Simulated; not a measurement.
# Gd2O2Cl2, a composed functional: a self-consistent calculation at fixed positions

Program: an electronic-structure code (development build), plane waves with its own PAW datasets. The cell is a known structure type with other elements put in, at an estimated volume. It was generated, and needn't be a real material.

## Input

Lengths are in Å, energies in eV and positions fractional. Keys for the starting density, mixing and convergence are left out.

```yaml
crystal:
  lattice:
    - [3.979033, 0.0, 0.0]
    - [0.0, 3.979033, 0.0]
    - [0.0, 0.0, 6.716228]
  atoms:
    - { symbol: Gd, position: [0.0, 0.5, 0.18], spin: 7.0 }
    - { symbol: Gd, position: [0.5, 0.0, 0.82], spin: -7.0 }
    - { symbol: O, position: [0.0, 0.0, 0.0], spin: 0.0 }
    - { symbol: O, position: [0.5, 0.5, 0.0], spin: 0.0 }
    - { symbol: Cl, position: [0.0, 0.5, 0.64], spin: 0.0 }
    - { symbol: Cl, position: [0.5, 0.0, 0.36], spin: 0.0 }
kpoints:
  mp_grid: { grid: [3, 3, 2], shift: [0, 0, 0] }
magnetization:
  spin_polarized: true
scf:
  occupations: { method: methfessel_paxton, width: 0.072 }
hamiltonian:
  pseudopotentials: { kind: paw }
  xc: { preset: r2scan0, exx: 0.182 }
basis:
  ecutwfc: 500
```

## Result

The hybrid ran on the mesh above. Its free energy and density were then corrected to a 5×5×3 mesh, by adding the change that an r2SCAN run showed between the two meshes.

- Free energy: -22007.9253 eV per cell, -3667.9876 eV per atom (its zero depends on the PAW datasets)
- Valence electrons: 62
- k-points at the start of the run: 6
- Spin: collinear
- Total spin moment of the cell: about 0.0 μB

Electrons near each atom are the smooth valence density's integral over a sphere (radii in Å: Gd 1.40, O 0.95, Cl 1.28). The spheres may overlap, only waves up to 11 Å⁻¹ are summed, and the values aren't ionic charges. The spin moments are the program's own, from other spheres that don't overlap.

| Atom | Electrons | Spin moment, μB |
|---|---|---|
| Gd 1 | 15.62 | 6.91 |
| Gd 2 | 15.62 | -6.91 |
| O 3 | 5.78 | 0.00 |
| O 4 | 5.78 | 0.00 |
| Cl 5 | 6.29 | 0.00 |
| Cl 6 | 6.29 | 0.00 |

Long-wave Fourier components of the smooth valence density, as its integral over the cell times exp(-iG·r), in electrons:

| h k l | d, Å | Re | Im |
|---|---|---|---|
| 0 0 1 | 6.716 | 17.1 | 0.00 |
| 0 1 1 | 3.423 | 0.00 | 14.3 |
| 0 1 -1 | 3.423 | 0.00 | -14.3 |
| 1 0 1 | 3.423 | 0.00 | -14.3 |
| 1 0 -1 | 3.423 | 0.00 | 14.3 |
| 0 0 2 | 3.358 | -6.04 | 0.00 |
| 1 1 0 | 2.814 | -17.2 | 0.00 |
| 1 -1 0 | 2.814 | -17.2 | 0.00 |
| 1 1 1 | 2.595 | 4.14 | 0.00 |
| 1 1 -1 | 2.595 | 4.14 | 0.00 |
| 1 -1 1 | 2.595 | 4.14 | 0.00 |
| 1 -1 -1 | 2.595 | 4.14 | 0.00 |
| 0 1 2 | 2.566 | 0.00 | 19.2 |
| 0 1 -2 | 2.566 | 0.00 | -19.2 |

This state isn't known to be the ground state.
